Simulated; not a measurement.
# Ir4Cm2, PBE: a self-consistent calculation at fixed positions

Program: an electronic-structure code (development build), plane waves with its own PAW datasets. The cell matches entry 1524325 of the Crystallography Open Database, at 0.987 times its volume per atom.

## Input

Lengths are in Å, energies in eV and positions fractional. Keys for the starting density, mixing and convergence are left out.

```yaml
crystal:
  lattice:
    - [0.0, 3.763687, 3.763687]
    - [3.763687, 0.0, 3.763687]
    - [3.763687, 3.763687, 0.0]
  atoms:
    - { symbol: Ir, position: [0.625, 0.625, 0.625] }
    - { symbol: Ir, position: [0.125, 0.625, 0.625] }
    - { symbol: Ir, position: [0.625, 0.625, 0.125] }
    - { symbol: Ir, position: [0.625, 0.125, 0.625] }
    - { symbol: Cm, position: [0.0, 0.0, 0.0] }
    - { symbol: Cm, position: [0.25, 0.25, 0.25] }
kpoints:
  mp_grid: { grid: [4, 4, 4], shift: [0.0, 0.0, 0.0] }
magnetization:
  spin_polarized: false
scf:
  occupations: { method: fermi_dirac }
  lower_state_search: "off"
hamiltonian:
  pseudopotentials: { kind: paw }
  xc: pbe
basis:
  ecutwfc: 420
```

## Result

- Free energy: -80125.9526 eV per cell, -13354.3254 eV per atom (its zero depends on the PAW datasets)
- Energy extrapolated to zero smearing: -80125.4494 eV per cell
- Valence electrons: 104
- k-points at the start of the run: 8
- Spin: not polarised

Electrons near each atom are the smooth valence density's integral over a sphere (radii in Å: Ir 1.40, Cm 1.40). The spheres may overlap, only waves up to 11 Å⁻¹ are summed, and the values aren't ionic charges.

| Atom | Electrons |
|---|---|
| Ir 1 | 16.15 |
| Ir 2 | 16.15 |
| Ir 3 | 16.15 |
| Ir 4 | 16.15 |
| Cm 5 | 15.59 |
| Cm 6 | 15.59 |

Long-wave Fourier components of the smooth valence density, as its integral over the cell times exp(-iG·r), in electrons:

| h k l | d, Å | Re | Im |
|---|---|---|---|
| 1 1 1 | 4.346 | -5.42 | -5.42 |
| 0 1 0 | 4.346 | -5.42 | 5.42 |
| 1 0 0 | 4.346 | -5.42 | 5.42 |
| 0 0 1 | 4.346 | -5.42 | 5.42 |
| 1 1 2 | 2.661 | 16.6 | 0.00 |
| 1 -1 0 | 2.661 | 16.6 | 0.00 |
| 0 1 -1 | 2.661 | 16.6 | 0.00 |
| 1 0 -1 | 2.661 | 16.6 | 0.00 |
| 1 2 1 | 2.661 | 16.6 | 0.00 |
| 2 1 1 | 2.661 | 16.6 | 0.00 |
| 0 1 2 | 2.270 | 16.6 | 16.6 |
| 0 2 1 | 2.270 | 16.6 | 16.6 |
| 1 0 2 | 2.270 | 16.6 | 16.6 |
| 1 2 0 | 2.270 | 16.6 | 16.6 |

This state isn't known to be the ground state.
